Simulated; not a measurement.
# Cr10Ge6, r2SCAN: a self-consistent calculation at fixed positions

Program: an electronic-structure code (development build), plane waves with its own PAW datasets. The cell is a slab in vacuum. It was generated, and needn't be a real material.

## Input

Lengths are in Å, energies in eV and positions fractional. Keys for the starting density, mixing and convergence are left out.

```yaml
crystal:
  lattice:
    - [7.225728, 0.0, 0.0]
    - [3.443472, -6.069427, 0.0]
    - [0.0, 0.0, 20.663111]
  atoms:
    - { symbol: Cr, position: [0.334968, 0.349607, 0.4762696] }
    - { symbol: Cr, position: [0.671614, 0.692588, 0.58695199] }
    - { symbol: Cr, position: [0.671301, 0.675447, 0.4688184] }
    - { symbol: Cr, position: [0.314144, 0.374106, 0.5886389] }
    - { symbol: Cr, position: [0.008281, 0.2257, 0.41215582] }
    - { symbol: Cr, position: [0.230202, 0.020226, 0.5243459] }
    - { symbol: Cr, position: [0.212781, 0.78342, 0.4116205] }
    - { symbol: Cr, position: [0.014553, 0.796409, 0.52199789] }
    - { symbol: Cr, position: [0.785136, 0.968517, 0.4113611] }
    - { symbol: Cr, position: [0.75173, 0.236273, 0.52992388] }
    - { symbol: Ge, position: [0.994483, 0.626138, 0.41181859] }
    - { symbol: Ge, position: [0.575261, 0.019179, 0.52950412] }
    - { symbol: Ge, position: [0.607027, 0.40118, 0.41162993] }
    - { symbol: Ge, position: [0.012638, 0.397771, 0.52644707] }
    - { symbol: Ge, position: [0.40166, 0.999905, 0.41473178] }
    - { symbol: Ge, position: [0.383534, 0.630311, 0.52551636] }
kpoints:
  mp_grid: { grid: [3, 3, 1], shift: [0.5, 0.5, 0.0] }
magnetization:
  spin_polarized: false
scf:
  occupations: { method: gaussian, width: 0.0177 }
  lower_state_search: "off"
hamiltonian:
  pseudopotentials: { kind: paw }
  xc: r2scan
efield:
  axis: 3
  dipole_correction: true
basis:
  ecutwfc: 500
```

## Result

- Free energy: -59624.6919 eV per cell, -3726.5432 eV per atom (its zero depends on the PAW datasets)
- Energy extrapolated to zero smearing: -59624.6903 eV per cell
- Valence electrons: 224
- k-points at the start of the run: 5
- Spin: not polarised

Electrons near each atom are the smooth valence density's integral over a sphere (radii in Å: Cr 1.40, Ge 1.40). The spheres may overlap, only waves up to 11 Å⁻¹ are summed, and the values aren't ionic charges.

| Atom | Electrons |
|---|---|
| Cr 1 | 13.84 |
| Cr 2 | 13.18 |
| Cr 3 | 13.74 |
| Cr 4 | 13.29 |
| Cr 5 | 13.20 |
| Cr 6 | 13.51 |
| Cr 7 | 13.36 |
| Cr 8 | 13.33 |
| Cr 9 | 13.48 |
| Cr 10 | 13.19 |
| Ge 11 | 13.56 |
| Ge 12 | 13.55 |
| Ge 13 | 13.11 |
| Ge 14 | 13.44 |
| Ge 15 | 13.28 |
| Ge 16 | 13.54 |

Long-wave Fourier components of the smooth valence density, as its integral over the cell times exp(-iG·r), in electrons:

| h k l | d, Å | Re | Im |
|---|---|---|---|
| 0 0 1 | 20.663 | -204 | -20.2 |
| 0 0 2 | 10.332 | 150 | 31.0 |
| 0 0 3 | 6.888 | -81.6 | -27.2 |
| 1 0 0 | 6.285 | -6.23 | -4.63 |
| 1 1 0 | 6.133 | -9.09 | 3.69 |
| 0 1 0 | 6.069 | -4.72 | 5.85 |
| 1 0 1 | 6.013 | 7.54 | -3.89 |
| 1 0 -1 | 6.013 | 4.73 | 13.4 |
| 1 1 1 | 5.879 | 7.65 | -10.2 |
| 1 1 -1 | 5.879 | 8.94 | 4.04 |
| 0 1 1 | 5.823 | 6.62 | -12.8 |
| 0 1 -1 | 5.823 | 1.82 | 3.01 |
| 1 0 2 | 5.369 | -8.15 | 8.58 |
| 1 0 -2 | 5.369 | -3.39 | -18.6 |

This state isn't known to be the ground state.
